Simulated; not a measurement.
# I2Cl4Cs2C, a composed functional: a self-consistent calculation at fixed positions

Program: an electronic-structure code (development build), plane waves with its own PAW datasets. The cell is a known structure type with other elements put in, then strained and with its atoms displaced. It was generated, and needn't be a real material.

## Input

Lengths are in Å, energies in eV and positions fractional. Keys for the starting density, mixing and convergence are left out.

```yaml
crystal:
  lattice:
    - [-4.067304, 4.207877, 4.581133]
    - [4.211157, -4.187816, 4.693297]
    - [3.919647, 4.040158, -4.562957]
  atoms:
    - { symbol: I, position: [0.348136, 0.351392, 0.994209] }
    - { symbol: I, position: [0.647856, 0.647837, 0.996274] }
    - { symbol: Cl, position: [0.201105, 0.194915, 0.395908] }
    - { symbol: Cl, position: [0.200663, 0.795373, 0.986547] }
    - { symbol: Cl, position: [0.802119, 0.801817, 0.60386] }
    - { symbol: Cl, position: [0.788621, 0.202825, 0.996936] }
    - { symbol: Cs, position: [0.758015, 0.259006, 0.506515] }
    - { symbol: Cs, position: [0.254168, 0.752036, 0.493595] }
    - { symbol: C, position: [0.004713, 0.002715, 0.998088] }
kpoints:
  mp_grid: { grid: [2, 2, 2], shift: [0, 0, 0] }
magnetization:
  spin_polarized: false
scf:
  occupations: { method: gaussian, width: 0.1373 }
hamiltonian:
  pseudopotentials: { kind: paw }
  xc:
    exchange: pbe
    correlation: pbe
    exx: [{ coeff: 0.261, omega: 0.901 }, { coeff: 0.079 }]
basis:
  ecutwfc: 420
```

## Result

The hybrid ran on the mesh above. Its free energy and density were then corrected to a 3×3×3 mesh, by adding the change that a PBE run showed between the two meshes.

- Free energy: -30958.0091 eV per cell, -3439.7788 eV per atom (its zero depends on the PAW datasets)
- Valence electrons: 84
- k-points at the start of the run: 8
- Spin: not polarised

Electrons near each atom are the smooth valence density's integral over a sphere (radii in Å: I 1.40, Cl 1.28, Cs 1.40, C 1.06). The spheres may overlap, only waves up to 11 Å⁻¹ are summed, and the values aren't ionic charges.

| Atom | Electrons |
|---|---|
| I 1 | 14.99 |
| I 2 | 14.99 |
| Cl 3 | 6.15 |
| Cl 4 | 6.13 |
| Cl 5 | 6.15 |
| Cl 6 | 6.14 |
| Cs 7 | 6.67 |
| Cs 8 | 6.67 |
| C 9 | 2.89 |

Long-wave Fourier components of the smooth valence density, as its integral over the cell times exp(-iG·r), in electrons:

| h k l | d, Å | Re | Im |
|---|---|---|---|
| 0 1 0 | 6.208 | -7.11 | -0.07 |
| 1 0 0 | 6.177 | -6.79 | -0.24 |
| 0 1 -1 | 6.145 | -7.02 | 0.23 |
| 1 0 -1 | 6.016 | -6.86 | 0.07 |
| 1 -1 0 | 5.894 | 21.1 | -0.21 |
| 0 0 1 | 5.685 | 21.6 | 1.50 |
| 1 1 -1 | 4.635 | 5.71 | 0.59 |
| 1 -1 1 | 4.122 | 21.1 | 0.47 |
| 1 -1 -1 | 4.062 | 20.7 | -0.20 |
| 0 2 -1 | 3.678 | 5.87 | -0.08 |
| 1 1 0 | 3.639 | 5.58 | -0.50 |
| 2 0 -1 | 3.610 | 4.73 | -1.07 |
| 1 1 -2 | 3.548 | 5.55 | -1.02 |
| 1 -2 1 | 3.473 | -15.5 | -1.04 |

This state isn't known to be the ground state.
